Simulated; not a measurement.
# P4B4, a composed functional: a self-consistent calculation at fixed positions

Program: an electronic-structure code (development build), plane waves with its own PAW datasets. The cell is a crystal's, with a point defect. It was generated, and needn't be a real material.

## Input

Lengths are in Å, energies in eV and positions fractional. Keys for the starting density, mixing and convergence are left out.

```yaml
crystal:
  lattice:
    - [-2.215666, -0.076026, 2.236049]
    - [2.08203, -4.587654, 2.254464]
    - [2.377792, 4.731364, 2.246123]
  atoms:
    - { symbol: P, position: [0.011551, 0.116532, 0.366709] }
    - { symbol: P, position: [0.019603, 0.631998, 0.886482] }
    - { symbol: B, position: [0.481687, 0.131594, 0.884118] }
    - { symbol: P, position: [0.51243, 0.61949, 0.382204] }
    - { symbol: B, position: [0.996646, 0.990739, 0.004344] }
    - { symbol: B, position: [0.011418, 0.507978, 0.512265] }
    - { symbol: P, position: [0.509642, 0.991465, 0.508716] }
    - { symbol: B, position: [0.492834, 0.51179, 0.000176] }
kpoints:
  mp_grid: { grid: [6, 4, 4], shift: [0.0, 0.0, 0.0] }
magnetization:
  spin_polarized: false
scf:
  occupations: { method: gaussian, width: 0.1094 }
  lower_state_search: "off"
hamiltonian:
  pseudopotentials: { kind: paw }
  xc: { exchange: r2scan, correlation: pbesol }
basis:
  ecutwfc: 500
```

## Result

- Free energy: -3674.3073 eV per cell, -459.2884 eV per atom (its zero depends on the PAW datasets)
- Energy extrapolated to zero smearing: -3674.3039 eV per cell
- Valence electrons: 32
- k-points at the start of the run: 52
- Spin: not polarised

Electrons near each atom are the smooth valence density's integral over a sphere (radii in Å: P 1.39, B 1.15). The spheres may overlap, only waves up to 11 Å⁻¹ are summed, and the values aren't ionic charges.

| Atom | Electrons |
|---|---|
| P 1 | 5.60 |
| P 2 | 5.45 |
| B 3 | 2.79 |
| P 4 | 5.54 |
| B 5 | 3.16 |
| B 6 | 3.29 |
| P 7 | 5.91 |
| B 8 | 3.24 |

Long-wave Fourier components of the smooth valence density, as its integral over the cell times exp(-iG·r), in electrons:

| h k l | d, Å | Re | Im |
|---|---|---|---|
| 0 0 1 | 5.347 | -1.51 | -0.74 |
| 0 1 0 | 5.128 | 0.44 | 1.50 |
| 0 1 -1 | 4.652 | -0.83 | 1.07 |
| 0 1 1 | 3.166 | -0.86 | -0.24 |
| 1 0 0 | 3.145 | 0.02 | -0.46 |
| 0 1 -2 | 2.836 | 0.23 | 0.79 |
| 0 2 -1 | 2.737 | -0.31 | 0.29 |
| 1 0 -1 | 2.733 | 0.31 | -0.31 |
| 1 0 1 | 2.689 | 0.64 | -0.20 |
| 0 0 2 | 2.673 | 5.40 | 4.85 |
| 1 1 -1 | 2.665 | 5.10 | 5.31 |
| 1 -1 0 | 2.640 | 0.22 | 0.20 |
| 0 2 0 | 2.564 | 4.52 | -4.61 |
| 1 -1 1 | 2.550 | 4.12 | -4.76 |

This state isn't known to be the ground state.
